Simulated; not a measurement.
# CsO2Cu3, a composed functional: a self-consistent calculation at fixed positions

Program: an electronic-structure code (development build), plane waves with its own PAW datasets. The cell is a slab in vacuum. It was generated, and needn't be a real material.

## Input

Lengths are in Å, energies in eV and positions fractional. Keys for the starting density, mixing and convergence are left out.

```yaml
crystal:
  lattice:
    - [5.184269, 0.0, 0.0]
    - [2.555538, -7.022433, 0.0]
    - [0.0, 0.0, 18.80513912]
  atoms:
    - { symbol: Cs, position: [0.222844, 0.812703, 0.5479959] }
    - { symbol: O, position: [0.548791, 0.131944, 0.54434422] }
    - { symbol: O, position: [0.857147, 0.500717, 0.54420467] }
    - { symbol: Cu, position: [0.214246, 0.296771, 0.54739213] }
    - { symbol: Cu, position: [0.690342, 0.312971, 0.54242183] }
    - { symbol: Cu, position: [0.536008, 0.127318, 0.4520041] }
kpoints:
  mp_grid: { grid: [4, 3, 1], shift: [0.5, 0.0, 0.0] }
magnetization:
  spin_polarized: false
scf:
  occupations: { method: methfessel_paxton, width: 0.0175 }
  lower_state_search: "off"
hamiltonian:
  pseudopotentials: { kind: paw }
  xc: { exchange: { slater: 0.34, rpbe: 0.66 }, correlation: lyp }
efield:
  axis: 3
  dipole_correction: true
  amplitude: -0.18
basis:
  ecutwfc: 420
```

## Result

- Free energy: -26499.8317 eV per cell, -4416.6386 eV per atom (its zero depends on the PAW datasets)
- Energy extrapolated to zero smearing: -26499.8317 eV per cell
- Valence electrons: 78
- k-points at the start of the run: 6
- Spin: not polarised

Electrons near each atom are the smooth valence density's integral over a sphere (radii in Å: Cs 1.40, O 0.95, Cu 1.40). The spheres may overlap, only waves up to 11 Å⁻¹ are summed, and the values aren't ionic charges.

| Atom | Electrons |
|---|---|
| Cs 1 | 6.66 |
| O 2 | 5.80 |
| O 3 | 5.51 |
| Cu 4 | 19.12 |
| Cu 5 | 19.26 |
| Cu 6 | 18.77 |

Long-wave Fourier components of the smooth valence density, as its integral over the cell times exp(-iG·r), in electrons:

| h k l | d, Å | Re | Im |
|---|---|---|---|
| 0 0 1 | 18.805 | -74.0 | 10.8 |
| 0 0 2 | 9.403 | 62.7 | -20.0 |
| 0 1 0 | 7.022 | 0.93 | -44.3 |
| 0 1 1 | 6.579 | 4.09 | 35.5 |
| 0 1 -1 | 6.579 | -5.65 | 49.0 |
| 0 0 3 | 6.268 | -46.3 | 26.4 |
| 0 1 2 | 5.626 | -8.97 | -23.8 |
| 0 1 -2 | 5.626 | 9.71 | -49.2 |
| 1 0 0 | 4.872 | -19.5 | 3.60 |
| 1 1 0 | 4.855 | -9.10 | 14.5 |
| 1 0 1 | 4.716 | 20.4 | 0.42 |
| 1 0 -1 | 4.716 | 16.9 | -7.75 |
| 0 0 4 | 4.701 | 27.2 | -29.5 |
| 1 1 1 | 4.701 | 12.8 | -11.8 |

This state isn't known to be the ground state.
